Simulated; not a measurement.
# Rb2Li2Cu2O8, PBE: a self-consistent calculation at fixed positions

Program: an electronic-structure code (development build), plane waves with its own PAW datasets. The cell is a known structure type with other elements put in, at an estimated volume. It was generated, and needn't be a real material.

## Input

Lengths are in Å, energies in eV and positions fractional. Keys for the starting density, mixing and convergence are left out.

```yaml
crystal:
  lattice:
    - [5.40105186, 0.0, 0.0]
    - [-2.70052593, 4.67745208, 0.0]
    - [0.0, 0.0, 9.1732195]
  atoms:
    - { symbol: Rb, position: [0.0, 0.0, 0.0] }
    - { symbol: Rb, position: [0.0, 0.0, 0.5] }
    - { symbol: Li, position: [0.3333, 0.6667, 0.182] }
    - { symbol: Li, position: [0.6667, 0.3333, 0.682] }
    - { symbol: Cu, position: [0.3333, 0.6667, 0.7951], spin: 1.0 }
    - { symbol: Cu, position: [0.6667, 0.3333, 0.2951], spin: 1.0 }
    - { symbol: O, position: [0.3333, 0.6667, 0.9731] }
    - { symbol: O, position: [0.6667, 0.3333, 0.4731] }
    - { symbol: O, position: [0.3864, 0.349, 0.2387] }
    - { symbol: O, position: [0.651, 0.0374, 0.2387] }
    - { symbol: O, position: [0.9626, 0.6136, 0.2387] }
    - { symbol: O, position: [0.349, 0.3864, 0.7387] }
    - { symbol: O, position: [0.0374, 0.651, 0.7387] }
    - { symbol: O, position: [0.6136, 0.9626, 0.7387] }
kpoints:
  mp_grid: { grid: [4, 4, 2], shift: [0.0, 0.0, 0.5] }
magnetization:
  spin_polarized: true
scf:
  occupations: { method: fermi_dirac, width: 0.0507 }
hamiltonian:
  pseudopotentials: { kind: paw }
  xc: pbe
basis:
  ecutwfc: 420
```

## Result

- Free energy: -24719.3572 eV per cell, -1765.6684 eV per atom (its zero depends on the PAW datasets)
- Energy extrapolated to zero smearing: -24719.3141 eV per cell
- Valence electrons: 110
- k-points at the start of the run: 10
- Spin: collinear
- Total spin moment of the cell: about 1.9 μB

Electrons near each atom are the smooth valence density's integral over a sphere (radii in Å: Rb 1.40, Li 1.40, Cu 1.40, O 0.95). The spheres may overlap, only waves up to 11 Å⁻¹ are summed, and the values aren't ionic charges. The spin moments are the program's own, from other spheres that don't overlap.

| Atom | Electrons | Spin moment, μB |
|---|---|---|
| Rb 1 | 7.46 | 0.00 |
| Rb 2 | 7.46 | 0.00 |
| Li 3 | 3.64 | 0.01 |
| Li 4 | 3.64 | 0.01 |
| Cu 5 | 21.94 | 0.28 |
| Cu 6 | 21.94 | 0.28 |
| O 7 | 5.63 | 0.11 |
| O 8 | 5.63 | 0.11 |
| O 9 | 5.62 | 0.12 |
| O 10 | 5.62 | 0.12 |
| O 11 | 5.62 | 0.12 |
| O 12 | 5.62 | 0.12 |
| O 13 | 5.62 | 0.12 |
| O 14 | 5.62 | 0.12 |

Long-wave Fourier components of the smooth valence density, as its integral over the cell times exp(-iG·r), in electrons:

| h k l | d, Å | Re | Im |
|---|---|---|---|
| 0 1 0 | 4.678 | -15.5 | 0.00 |
| 1 0 0 | 4.678 | -15.5 | 0.00 |
| 1 -1 0 | 4.677 | -15.5 | 0.00 |
| 0 0 2 | 4.587 | -40.0 | 13.2 |
| 0 1 1 | 4.167 | -28.7 | 17.9 |
| 0 1 -1 | 4.167 | 28.7 | 17.9 |
| 1 0 1 | 4.167 | 28.7 | -17.9 |
| 1 0 -1 | 4.167 | -28.7 | -17.9 |
| 1 -1 1 | 4.167 | -28.7 | 17.9 |
| 1 -1 -1 | 4.167 | 28.7 | 17.9 |
| 0 1 2 | 3.275 | 21.9 | -7.48 |
| 0 1 -2 | 3.275 | 21.9 | 7.48 |
| 1 0 2 | 3.275 | 21.9 | -7.48 |
| 1 0 -2 | 3.275 | 21.9 | 7.48 |

This state isn't known to be the ground state.
